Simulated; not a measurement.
# Co2Cl4Ba2Rh2H8, PBE: a self-consistent calculation at fixed positions

Program: an electronic-structure code (development build), plane waves with its own PAW datasets. The cell is a stack of two films. It was generated, and needn't be a real material.

## Input

Lengths are in Å, energies in eV and positions fractional. Keys for the starting density, mixing and convergence are left out.

```yaml
crystal:
  lattice:
    - [3.824244, -0.013977, 0.039706]
    - [0.021778, -5.881096, -0.048838]
    - [0.144441, 0.114006, 13.683281]
  atoms:
    - { symbol: Co, position: [0.890647, 0.209082, 0.168578] }
    - { symbol: Co, position: [0.43483, 0.336814, 0.363513] }
    - { symbol: Cl, position: [0.972522, 0.85012, 0.036925] }
    - { symbol: Cl, position: [0.426521, 0.028633, 0.272674] }
    - { symbol: Cl, position: [0.400206, 0.377087, 0.053143] }
    - { symbol: Cl, position: [0.956658, 0.540835, 0.281808] }
    - { symbol: Ba, position: [0.135188, 0.813229, 0.557752] }
    - { symbol: Ba, position: [0.138427, 0.314237, 0.838038] }
    - { symbol: Rh, position: [0.599987, 0.817281, 0.809263] }
    - { symbol: Rh, position: [0.634913, 0.359329, 0.61749] }
    - { symbol: H, position: [0.635824, 0.025981, 0.899701] }
    - { symbol: H, position: [0.638509, 0.565013, 0.499085] }
    - { symbol: H, position: [0.653949, 0.594506, 0.876437] }
    - { symbol: H, position: [0.603761, 0.052368, 0.549995] }
    - { symbol: H, position: [0.603367, 0.619411, 0.67041] }
    - { symbol: H, position: [0.634117, 0.139174, 0.739826] }
    - { symbol: H, position: [0.128711, 0.844609, 0.787486] }
    - { symbol: H, position: [0.139497, 0.33975, 0.633516] }
kpoints:
  mp_grid: { grid: [5, 3, 2], shift: [0.0, 0.5, 0.0] }
magnetization:
  spin_polarized: false
scf:
  occupations: { method: fermi_dirac }
  lower_state_search: "off"
hamiltonian:
  pseudopotentials: { kind: paw }
  xc: pbe
basis:
  ecutwfc: 420
```

## Result

- Free energy: -39403.6323 eV per cell, -2189.0907 eV per atom (its zero depends on the PAW datasets)
- Energy extrapolated to zero smearing: -39403.3332 eV per cell
- Valence electrons: 124
- k-points at the start of the run: 16
- Spin: not polarised

Electrons near each atom are the smooth valence density's integral over a sphere (radii in Å: Co 1.39, Cl 1.28, Ba 1.40, Rh 1.40, H 0.66). The spheres may overlap, only waves up to 11 Å⁻¹ are summed, and the values aren't ionic charges.

| Atom | Electrons |
|---|---|
| Co 1 | 15.91 |
| Co 2 | 16.19 |
| Cl 3 | 6.05 |
| Cl 4 | 6.21 |
| Cl 5 | 6.11 |
| Cl 6 | 6.15 |
| Ba 7 | 7.38 |
| Ba 8 | 7.38 |
| Rh 9 | 16.20 |
| Rh 10 | 16.11 |
| H 11 | 0.61 |
| H 12 | 0.60 |
| H 13 | 0.69 |
| H 14 | 0.65 |
| H 15 | 0.67 |
| H 16 | 0.60 |
| H 17 | 0.62 |
| H 18 | 0.62 |

Long-wave Fourier components of the smooth valence density, as its integral over the cell times exp(-iG·r), in electrons:

| h k l | d, Å | Re | Im |
|---|---|---|---|
| 0 0 1 | 13.680 | -3.40 | -1.33 |
| 0 0 2 | 6.840 | -19.5 | -3.75 |
| 0 1 0 | 5.880 | -8.04 | -24.6 |
| 0 1 -1 | 5.436 | 37.3 | 5.32 |
| 0 1 1 | 5.370 | -11.3 | 8.23 |
| 0 0 3 | 4.560 | -4.04 | 5.66 |
| 0 1 -2 | 4.496 | 8.02 | 6.54 |
| 0 1 2 | 4.423 | -15.8 | 5.25 |
| 1 0 0 | 3.824 | -15.4 | 12.2 |
| 1 0 1 | 3.703 | 7.94 | -8.79 |
| 1 0 -1 | 3.663 | 23.1 | 14.9 |
| 0 1 -3 | 3.633 | -21.5 | -8.00 |
| 0 1 3 | 3.575 | -15.3 | -11.4 |
| 0 0 4 | 3.420 | -21.9 | -26.2 |

This state isn't known to be the ground state.
